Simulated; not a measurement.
# Se2Cu3Cl2O6, r2SCAN: a self-consistent calculation at fixed positions

Program: an electronic-structure code (development build), plane waves with its own PAW datasets. The cell is strained, with displaced atoms. It was generated, and needn't be a real material.

## Input

Lengths are in Å, energies in eV and positions fractional. Keys for the starting density, mixing and convergence are left out.

```yaml
crystal:
  lattice:
    - [4.383505, 3.133105, -0.044607]
    - [4.512592, -3.31861, 0.024143]
    - [2.627974, 0.024211, -7.357801]
  atoms:
    - { symbol: Se, position: [0.837555, 0.874137, 0.731235] }
    - { symbol: Se, position: [0.156455, 0.156617, 0.253549] }
    - { symbol: Cu, position: [0.002428, 0.025068, 0.987783] }
    - { symbol: Cu, position: [0.449157, 0.431831, 0.802479] }
    - { symbol: Cu, position: [0.573468, 0.586, 0.210912] }
    - { symbol: Cl, position: [0.300793, 0.281553, 0.619091] }
    - { symbol: Cl, position: [0.719839, 0.708952, 0.337683] }
    - { symbol: O, position: [0.72542, 0.120685, 0.849189] }
    - { symbol: O, position: [0.894319, 0.273561, 0.141822] }
    - { symbol: O, position: [0.251535, 0.895959, 0.156196] }
    - { symbol: O, position: [0.080763, 0.73671, 0.860697] }
    - { symbol: O, position: [0.352895, 0.350488, 0.124297] }
    - { symbol: O, position: [0.66561, 0.657281, 0.851304] }
kpoints:
  mp_grid: { grid: [4, 4, 3], shift: [0.0, 0.5, 0.5] }
magnetization:
  spin_polarized: false
scf:
  occupations: { method: fermi_dirac }
  lower_state_search: "off"
hamiltonian:
  pseudopotentials: { kind: paw }
  xc: r2scan
basis:
  ecutwfc: 500
```

## Result

- Free energy: -36420.2716 eV per cell, -2801.5594 eV per atom (its zero depends on the PAW datasets)
- Energy extrapolated to zero smearing: -36420.1994 eV per cell
- Valence electrons: 139
- k-points at the start of the run: 24
- Spin: not polarised

Electrons near each atom are the smooth valence density's integral over a sphere (radii in Å: Se 1.40, Cu 1.40, Cl 1.28, O 0.95). The spheres may overlap, only waves up to 11 Å⁻¹ are summed, and the values aren't ionic charges.

| Atom | Electrons |
|---|---|
| Se 1 | 16.63 |
| Se 2 | 16.72 |
| Cu 3 | 18.88 |
| Cu 4 | 18.45 |
| Cu 5 | 19.08 |
| Cl 6 | 6.20 |
| Cl 7 | 6.73 |
| O 8 | 5.80 |
| O 9 | 5.76 |
| O 10 | 5.79 |
| O 11 | 5.72 |
| O 12 | 5.73 |
| O 13 | 5.75 |

Long-wave Fourier components of the smooth valence density, as its integral over the cell times exp(-iG·r), in electrons:

| h k l | d, Å | Re | Im |
|---|---|---|---|
| 0 0 1 | 7.351 | 39.4 | 0.18 |
| 0 1 0 | 5.223 | 1.86 | -2.95 |
| 1 0 0 | 4.997 | -0.62 | 3.39 |
| 0 1 1 | 4.711 | 1.82 | -0.24 |
| 1 0 1 | 4.631 | -2.83 | -0.18 |
| 1 1 1 | 4.318 | -25.8 | 2.22 |
| 1 1 0 | 4.182 | 26.8 | -3.85 |
| 0 1 -1 | 3.914 | 13.6 | -5.65 |
| 1 0 -1 | 3.766 | 21.1 | 0.07 |
| 0 0 2 | 3.675 | -42.4 | 1.80 |
| 1 1 2 | 3.388 | -6.98 | 7.76 |
| 1 0 2 | 3.329 | 16.0 | -5.85 |
| 0 1 2 | 3.325 | 13.7 | -7.19 |
| 1 -1 0 | 3.223 | 70.6 | 1.67 |

This state isn't known to be the ground state.
